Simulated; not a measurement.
# Pt4Sn3Hf4, a composed functional: a self-consistent calculation at fixed positions

Program: an electronic-structure code (development build), plane waves with its own PAW datasets. The cell is a crystal's, with a point defect. It was generated, and needn't be a real material.

## Input

Lengths are in Å, energies in eV and positions fractional. Keys for the starting density, mixing and convergence are left out.

```yaml
crystal:
  lattice:
    - [-6.315202, 3.134754, 3.016151]
    - [3.642363, -2.813075, 6.680146]
    - [3.344609, 3.177621, 0.33115]
  atoms:
    - { symbol: Pt, position: [0.292214, 0.411348, 0.151695] }
    - { symbol: Pt, position: [0.246098, 0.89051, 0.598095] }
    - { symbol: Pt, position: [0.762212, 0.111837, 0.391318] }
    - { symbol: Pt, position: [0.733694, 0.616452, 0.869861] }
    - { symbol: Sn, position: [0.023785, 0.493016, 0.507811] }
    - { symbol: Sn, position: [0.459367, 0.749933, 0.254383] }
    - { symbol: Sn, position: [0.479861, 0.243348, 0.716289] }
    - { symbol: Hf, position: [0.143441, 0.195905, 0.539153] }
    - { symbol: Hf, position: [0.1267, 0.686648, 0.045364] }
    - { symbol: Hf, position: [0.612096, 0.960139, 0.808713] }
    - { symbol: Hf, position: [0.633791, 0.410287, 0.299613] }
kpoints:
  mp_grid: { grid: [3, 3, 4], shift: [0.0, 0.0, 0.5] }
magnetization:
  spin_polarized: false
scf:
  occupations: { method: fermi_dirac, width: 0.0972 }
  lower_state_search: "off"
hamiltonian:
  pseudopotentials: { kind: paw }
  xc: { exchange: pbe, correlation: pbe }
basis:
  ecutwfc: 420
```

## Result

- Free energy: -131048.4401 eV per cell, -11913.4946 eV per atom (its zero depends on the PAW datasets)
- Energy extrapolated to zero smearing: -131048.3295 eV per cell
- Valence electrons: 218
- k-points at the start of the run: 18
- Spin: not polarised

Electrons near each atom are the smooth valence density's integral over a sphere (radii in Å: Pt 1.40, Sn 1.40, Hf 1.40). The spheres may overlap, only waves up to 11 Å⁻¹ are summed, and the values aren't ionic charges.

| Atom | Electrons |
|---|---|
| Pt 1 | 17.13 |
| Pt 2 | 17.00 |
| Pt 3 | 17.01 |
| Pt 4 | 16.88 |
| Sn 5 | 12.45 |
| Sn 6 | 12.49 |
| Sn 7 | 12.73 |
| Hf 8 | 24.12 |
| Hf 9 | 24.19 |
| Hf 10 | 24.03 |
| Hf 11 | 24.19 |

Long-wave Fourier components of the smooth valence density, as its integral over the cell times exp(-iG·r), in electrons:

| h k l | d, Å | Re | Im |
|---|---|---|---|
| 0 1 0 | 7.930 | -11.5 | -5.85 |
| 1 0 0 | 7.259 | -19.1 | -8.71 |
| 1 -1 0 | 5.819 | -18.5 | -2.56 |
| 1 1 0 | 4.986 | -4.84 | 8.22 |
| 0 0 1 | 4.410 | -16.9 | -2.90 |
| 1 0 -1 | 4.314 | -8.59 | 6.46 |
| 1 -1 -1 | 4.127 | -15.4 | -0.38 |
| 0 1 1 | 4.024 | -29.7 | 85.8 |
| 0 2 0 | 3.965 | -1.39 | -0.53 |
| 1 -2 0 | 3.730 | -21.1 | 73.9 |
| 0 1 -1 | 3.704 | -13.2 | 5.58 |
| 2 0 0 | 3.630 | -26.0 | -66.9 |
| 1 1 -1 | 3.524 | -12.0 | 80.5 |
| 2 -1 0 | 3.511 | -4.68 | -2.52 |

This state isn't known to be the ground state.
